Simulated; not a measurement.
# S4GeInBi, a composed functional: a self-consistent calculation at fixed positions

Program: an electronic-structure code (development build), plane waves with its own PAW datasets. The cell is a known structure type with other elements put in, then strained and with its atoms displaced. It was generated, and needn't be a real material.

## Input

Lengths are in Å, energies in eV and positions fractional. Keys for the starting density, mixing and convergence are left out.

```yaml
crystal:
  lattice:
    - [4.041978, -0.043406, -0.014723]
    - [-2.05858, 3.362406, 0.017799]
    - [-0.047854, 0.039175, 12.961564]
  atoms:
    - { symbol: S, position: [0.003847, 0.992797, 0.337681] }
    - { symbol: S, position: [0.319969, 0.658617, 0.10029] }
    - { symbol: Ge, position: [0.343307, 0.67296, 0.286259] }
    - { symbol: In, position: [0.344937, 0.672854, 0.802064] }
    - { symbol: Bi, position: [0.002175, 0.990501, 0.534536] }
    - { symbol: S, position: [0.653103, 0.330636, 0.919725] }
    - { symbol: S, position: [0.330127, 0.667275, 0.612778] }
kpoints:
  mp_grid: { grid: [3, 4, 1], shift: [0, 0, 0] }
magnetization:
  spin_polarized: false
scf:
  occupations: { method: fermi_dirac }
hamiltonian:
  pseudopotentials: { kind: paw }
  xc:
    exchange: pbe
    correlation: pbe
    exx: { coeff: 0.447, omega: 0.136 }
basis:
  ecutwfc: 420
```

## Result

The hybrid ran on the mesh above. Its free energy and density were then corrected to a 5×5×2 mesh, by adding the change that a PBE run showed between the two meshes.

- Free energy: -25912.2452 eV per cell, -3701.7493 eV per atom (its zero depends on the PAW datasets)
- Valence electrons: 66
- k-points at the start of the run: 7
- Spin: not polarised

Electrons near each atom are the smooth valence density's integral over a sphere (radii in Å: S 1.32, Ge 1.40, In 1.40, Bi 1.40). The spheres may overlap, only waves up to 11 Å⁻¹ are summed, and the values aren't ionic charges.

| Atom | Electrons |
|---|---|
| S 1 | 5.47 |
| S 2 | 5.00 |
| Ge 3 | 12.87 |
| In 4 | 11.29 |
| Bi 5 | 12.93 |
| S 6 | 5.05 |
| S 7 | 5.63 |

Long-wave Fourier components of the smooth valence density, as its integral over the cell times exp(-iG·r), in electrons:

| h k l | d, Å | Re | Im |
|---|---|---|---|
| 0 0 1 | 12.961 | -10.6 | -0.17 |
| 0 0 2 | 6.481 | -5.86 | 5.82 |
| 0 0 3 | 4.320 | -4.46 | 12.9 |
| 1 -1 0 | 3.492 | -1.46 | 18.1 |
| 1 0 0 | 3.425 | -2.94 | -18.6 |
| 1 -1 -1 | 3.380 | -14.4 | -0.88 |
| 1 -1 1 | 3.364 | -8.56 | -1.80 |
| 0 1 0 | 3.340 | -1.41 | 19.4 |
| 1 0 -1 | 3.313 | -8.66 | 2.62 |
| 1 0 1 | 3.308 | -14.5 | 1.20 |
| 0 0 4 | 3.240 | 5.00 | -24.4 |
| 0 1 1 | 3.239 | -8.32 | -2.95 |
| 0 1 -1 | 3.230 | -14.2 | -2.05 |
| 1 -1 -2 | 3.086 | 13.4 | -10.2 |

This state isn't known to be the ground state.
